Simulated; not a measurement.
# CaO8Cu3NiSr2Mo, PBE: a self-consistent calculation at fixed positions

Program: an electronic-structure code (development build), plane waves with its own PAW datasets. The cell is a stack of two films. It was generated, and needn't be a real material.

## Input

Lengths are in Å, energies in eV and positions fractional. Keys for the starting density, mixing and convergence are left out.

```yaml
crystal:
  lattice:
    - [5.10283, -0.007243, -0.007707]
    - [0.007367, -5.191352, -0.00446]
    - [-0.013124, 0.007468, 8.679596]
  atoms:
    - { symbol: Ca, position: [0.102692, 0.895317, 0.074482] }
    - { symbol: O, position: [0.613294, 0.582045, 0.213891] }
    - { symbol: O, position: [0.119029, 0.208149, 0.348369] }
    - { symbol: Cu, position: [0.600878, 0.405666, 0.069624] }
    - { symbol: Cu, position: [0.85749, 0.399042, 0.270708] }
    - { symbol: Cu, position: [0.356457, 0.409131, 0.285932] }
    - { symbol: O, position: [0.266605, 0.711103, 0.595874] }
    - { symbol: O, position: [0.765258, 0.721114, 0.598205] }
    - { symbol: O, position: [0.779964, 0.203033, 0.59801] }
    - { symbol: O, position: [0.264005, 0.204565, 0.595292] }
    - { symbol: O, position: [0.53255, 0.448457, 0.841931] }
    - { symbol: O, position: [0.01538, 0.946532, 0.841878] }
    - { symbol: Ni, position: [0.027924, 0.952615, 0.587325] }
    - { symbol: Sr, position: [0.524905, 0.950687, 0.848474] }
    - { symbol: Sr, position: [0.008628, 0.456037, 0.845597] }
    - { symbol: Mo, position: [0.509873, 0.462298, 0.598546] }
kpoints:
  mp_grid: { grid: [4, 4, 2], shift: [0.0, 0.5, 0.5] }
magnetization:
  spin_polarized: false
scf:
  occupations: { method: fermi_dirac }
  lower_state_search: "off"
hamiltonian:
  pseudopotentials: { kind: paw }
  xc: pbe
basis:
  ecutwfc: 420
```

## Result

- Free energy: -44112.7470 eV per cell, -2757.0467 eV per atom (its zero depends on the PAW datasets)
- Energy extrapolated to zero smearing: -44112.6669 eV per cell
- Valence electrons: 167
- k-points at the start of the run: 16
- Spin: not polarised

Electrons near each atom are the smooth valence density's integral over a sphere (radii in Å: Ca 1.40, O 0.95, Cu 1.40, Ni 1.38, Sr 1.40, Mo 1.40). The spheres may overlap, only waves up to 11 Å⁻¹ are summed, and the values aren't ionic charges.

| Atom | Electrons |
|---|---|
| Ca 1 | 8.62 |
| O 2 | 6.15 |
| O 3 | 5.72 |
| Cu 4 | 20.24 |
| Cu 5 | 20.02 |
| Cu 6 | 20.04 |
| O 7 | 5.83 |
| O 8 | 5.75 |
| O 9 | 5.71 |
| O 10 | 5.76 |
| O 11 | 5.69 |
| O 12 | 5.68 |
| Ni 13 | 19.15 |
| Sr 14 | 8.12 |
| Sr 15 | 8.14 |
| Mo 16 | 13.81 |

Long-wave Fourier components of the smooth valence density, as its integral over the cell times exp(-iG·r), in electrons:

| h k l | d, Å | Re | Im |
|---|---|---|---|
| 0 0 1 | 8.680 | -11.8 | -4.12 |
| 0 1 0 | 5.191 | -34.0 | -24.3 |
| 1 0 0 | 5.103 | -1.99 | 4.46 |
| 0 1 -1 | 4.459 | 13.9 | -35.3 |
| 0 1 1 | 4.452 | -33.0 | 36.1 |
| 1 0 -1 | 4.405 | -16.9 | 5.61 |
| 1 0 1 | 4.393 | -11.6 | 17.9 |
| 0 0 2 | 4.340 | -13.6 | -25.2 |
| 1 1 0 | 3.644 | 44.2 | -6.80 |
| 1 -1 0 | 3.634 | 35.9 | -26.9 |
| 1 1 -1 | 3.364 | 11.2 | -5.06 |
| 1 1 1 | 3.356 | -8.49 | -1.26 |
| 1 -1 -1 | 3.353 | -12.9 | -14.3 |
| 1 -1 1 | 3.351 | -16.6 | -13.3 |

This state isn't known to be the ground state.
